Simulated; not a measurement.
# Sc2, r2SCAN: a self-consistent calculation at fixed positions

Program: an electronic-structure code (development build), plane waves with its own PAW datasets. The cell matches entry 9010985 of the Crystallography Open Database, at 1.049 times its volume per atom.

## Input

Lengths are in Å, energies in eV and positions fractional. Keys for the starting density, mixing and convergence are left out.

```yaml
crystal:
  lattice:
    - [3.362185, 0.0, 0.0]
    - [-1.681093, 2.91174, 0.0]
    - [0.0, 0.0, 5.358057]
  atoms:
    - { symbol: Sc, position: [0.33333, 0.66667, 0.25] }
    - { symbol: Sc, position: [0.66666, 0.33333, 0.75] }
kpoints:
  mp_grid: { grid: [6, 6, 4], shift: [0.0, 0.0, 0.0] }
magnetization:
  spin_polarized: false
scf:
  occupations: { method: fermi_dirac }
  lower_state_search: "off"
hamiltonian:
  pseudopotentials: { kind: paw }
  xc: r2scan
basis:
  ecutwfc: 500
```

## Result

- Free energy: -4281.1854 eV per cell, -2140.5927 eV per atom (its zero depends on the PAW datasets)
- Energy extrapolated to zero smearing: -4281.1247 eV per cell
- Valence electrons: 22
- k-points at the start of the run: 21
- Spin: not polarised

Electrons near each atom are the smooth valence density's integral over a sphere (radii in Å: Sc 1.40). The spheres may overlap, only waves up to 11 Å⁻¹ are summed, and the values aren't ionic charges.

| Atom | Electrons |
|---|---|
| Sc 1 | 9.38 |
| Sc 2 | 9.38 |

Long-wave Fourier components of the smooth valence density, as its integral over the cell times exp(-iG·r), in electrons:

| h k l | d, Å | Re | Im |
|---|---|---|---|
| 1 -1 0 | 2.912 | -6.06 | 0.00 |
| 0 1 0 | 2.912 | -6.06 | 0.00 |
| 1 0 0 | 2.912 | -6.06 | 0.00 |
| 0 0 2 | 2.679 | -11.2 | 0.00 |
| 1 -1 1 | 2.558 | 9.32 | 0.00 |
| 1 -1 -1 | 2.558 | -9.32 | 0.00 |
| 0 1 1 | 2.558 | 9.32 | 0.00 |
| 0 1 -1 | 2.558 | -9.32 | 0.00 |
| 1 0 1 | 2.558 | -9.32 | 0.00 |
| 1 0 -1 | 2.558 | 9.32 | 0.00 |
| 0 1 2 | 1.972 | 4.10 | 0.00 |
| 0 1 -2 | 1.972 | 4.10 | 0.00 |
| 1 0 2 | 1.972 | 4.10 | 0.00 |
| 1 0 -2 | 1.972 | 4.10 | 0.00 |

This state isn't known to be the ground state.
